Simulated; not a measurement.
# ReAg2I4, ωPBEh: a self-consistent calculation at fixed positions

Program: an electronic-structure code (development build), plane waves with its own PAW datasets. The cell is a known structure type with other elements put in, then strained and with its atoms displaced. It was generated, and needn't be a real material.

## Input

Lengths are in Å, energies in eV and positions fractional. Keys for the starting density, mixing and convergence are left out.

```yaml
crystal:
  lattice:
    - [-0.308756, 6.379512, -0.084915]
    - [6.149937, -0.308756, -0.093164]
    - [3.013747, 3.120286, -6.510074]
  atoms:
    - { symbol: Re, position: [0.00095, 0.008169, 0.985032] }
    - { symbol: Ag, position: [0.51, 0.493531, 0.97325] }
    - { symbol: I, position: [0.383218, 0.403779, 0.738428] }
    - { symbol: I, position: [0.603608, 0.082661, 0.276141] }
    - { symbol: I, position: [0.892563, 0.878394, 0.739509] }
    - { symbol: I, position: [0.130472, 0.625067, 0.250893] }
    - { symbol: Ag, position: [0.746514, 0.254932, 0.496167] }
kpoints:
  mp_grid: { grid: [2, 2, 2], shift: [0, 0, 0] }
magnetization:
  spin_polarized: false
scf:
  occupations: { method: cold, width: 0.0389 }
hamiltonian:
  pseudopotentials: { kind: paw }
  xc: wpbeh
basis:
  ecutwfc: 420
```

## Result

The hybrid ran on the mesh above. Its free energy and density were then corrected to a 3×4×3 mesh, by adding the change that a PBE run showed between the two meshes.

- Free energy: -56093.4430 eV per cell, -8013.3490 eV per atom (its zero depends on the PAW datasets)
- Valence electrons: 121
- k-points at the start of the run: 8
- Spin: not polarised

Electrons near each atom are the smooth valence density's integral over a sphere (radii in Å: Re 1.40, Ag 1.40, I 1.40). The spheres may overlap, only waves up to 11 Å⁻¹ are summed, and the values aren't ionic charges.

| Atom | Electrons |
|---|---|
| Re 1 | 13.30 |
| Ag 2 | 18.13 |
| I 3 | 15.19 |
| I 4 | 15.08 |
| I 5 | 15.15 |
| I 6 | 15.10 |
| Ag 7 | 18.10 |

Long-wave Fourier components of the smooth valence density, as its integral over the cell times exp(-iG·r), in electrons:

| h k l | d, Å | Re | Im |
|---|---|---|---|
| 0 0 1 | 6.417 | 8.04 | 3.79 |
| 1 0 1 | 5.761 | -2.91 | -16.6 |
| 1 0 0 | 5.630 | -5.72 | 15.2 |
| 0 1 1 | 5.597 | -4.30 | 11.2 |
| 0 1 0 | 5.461 | -3.99 | -13.1 |
| 1 -1 0 | 4.646 | 11.0 | 0.78 |
| 1 1 1 | 4.207 | 10.4 | 7.71 |
| 1 -1 -1 | 3.768 | 37.3 | -51.6 |
| 1 -1 1 | 3.758 | 40.6 | 50.4 |
| 1 0 2 | 3.597 | -7.13 | 11.5 |
| 1 1 2 | 3.586 | 36.5 | -40.0 |
| 0 1 2 | 3.561 | -1.76 | -18.6 |
| 1 0 -1 | 3.502 | -1.80 | -14.3 |
| 0 1 -1 | 3.456 | -6.23 | 17.8 |

This state isn't known to be the ground state.
